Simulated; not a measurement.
# Mn4Si4, PBE: a self-consistent calculation at fixed positions

Program: an electronic-structure code (development build), plane waves with its own PAW datasets. The cell is strained, with displaced atoms. It was generated, and needn't be a real material.

## Input

Lengths are in Å, energies in eV and positions fractional. Keys for the starting density, mixing and convergence are left out.

```yaml
crystal:
  lattice:
    - [4.491672, 0.095716, 0.016593]
    - [0.095716, 4.553794, 0.00896]
    - [0.016593, 0.00896, 4.489997]
  atoms:
    - { symbol: Mn, position: [0.134011, 0.107996, 0.058293] }
    - { symbol: Mn, position: [0.357903, 0.898988, 0.640218] }
    - { symbol: Mn, position: [0.603054, 0.318066, 0.849786] }
    - { symbol: Mn, position: [0.829176, 0.638178, 0.398121] }
    - { symbol: Si, position: [0.853588, 0.841959, 0.881895] }
    - { symbol: Si, position: [0.639253, 0.146193, 0.324456] }
    - { symbol: Si, position: [0.297044, 0.622164, 0.192732] }
    - { symbol: Si, position: [0.195049, 0.364187, 0.691474] }
kpoints:
  mp_grid: { grid: [4, 4, 4], shift: [0.0, 0.0, 0.0] }
magnetization:
  spin_polarized: false
scf:
  occupations: { method: fermi_dirac }
  lower_state_search: "off"
hamiltonian:
  pseudopotentials: { kind: paw }
  xc: pbe
basis:
  ecutwfc: 420
```

## Result

- Free energy: -18138.3512 eV per cell, -2267.2939 eV per atom (its zero depends on the PAW datasets)
- Energy extrapolated to zero smearing: -18138.2056 eV per cell
- Valence electrons: 76
- k-points at the start of the run: 36
- Spin: not polarised

Electrons near each atom are the smooth valence density's integral over a sphere (radii in Å: Mn 1.40, Si 1.40). The spheres may overlap, only waves up to 11 Å⁻¹ are summed, and the values aren't ionic charges.

| Atom | Electrons |
|---|---|
| Mn 1 | 15.75 |
| Mn 2 | 15.40 |
| Mn 3 | 15.54 |
| Mn 4 | 15.16 |
| Si 5 | 4.40 |
| Si 6 | 4.03 |
| Si 7 | 3.93 |
| Si 8 | 4.76 |

Long-wave Fourier components of the smooth valence density, as its integral over the cell times exp(-iG·r), in electrons:

| h k l | d, Å | Re | Im |
|---|---|---|---|
| 0 1 0 | 4.551 | 6.17 | -2.40 |
| 0 0 1 | 4.490 | 1.70 | 7.46 |
| 1 0 0 | 4.489 | -3.50 | -1.31 |
| 1 1 0 | 3.265 | -1.27 | -15.2 |
| 0 1 1 | 3.202 | 11.3 | -17.0 |
| 0 1 -1 | 3.190 | -0.23 | -25.2 |
| 1 0 1 | 3.186 | 6.81 | -21.7 |
| 1 0 -1 | 3.163 | -1.71 | 10.2 |
| 1 -1 0 | 3.130 | 1.89 | -23.1 |
| 1 1 1 | 2.651 | 12.8 | 12.1 |
| 1 1 -1 | 2.631 | 14.1 | -8.79 |
| 1 -1 1 | 2.571 | 14.7 | -10.6 |
| 1 -1 -1 | 2.565 | 7.61 | 14.0 |
| 0 2 0 | 2.275 | -2.84 | -2.13 |

This state isn't known to be the ground state.
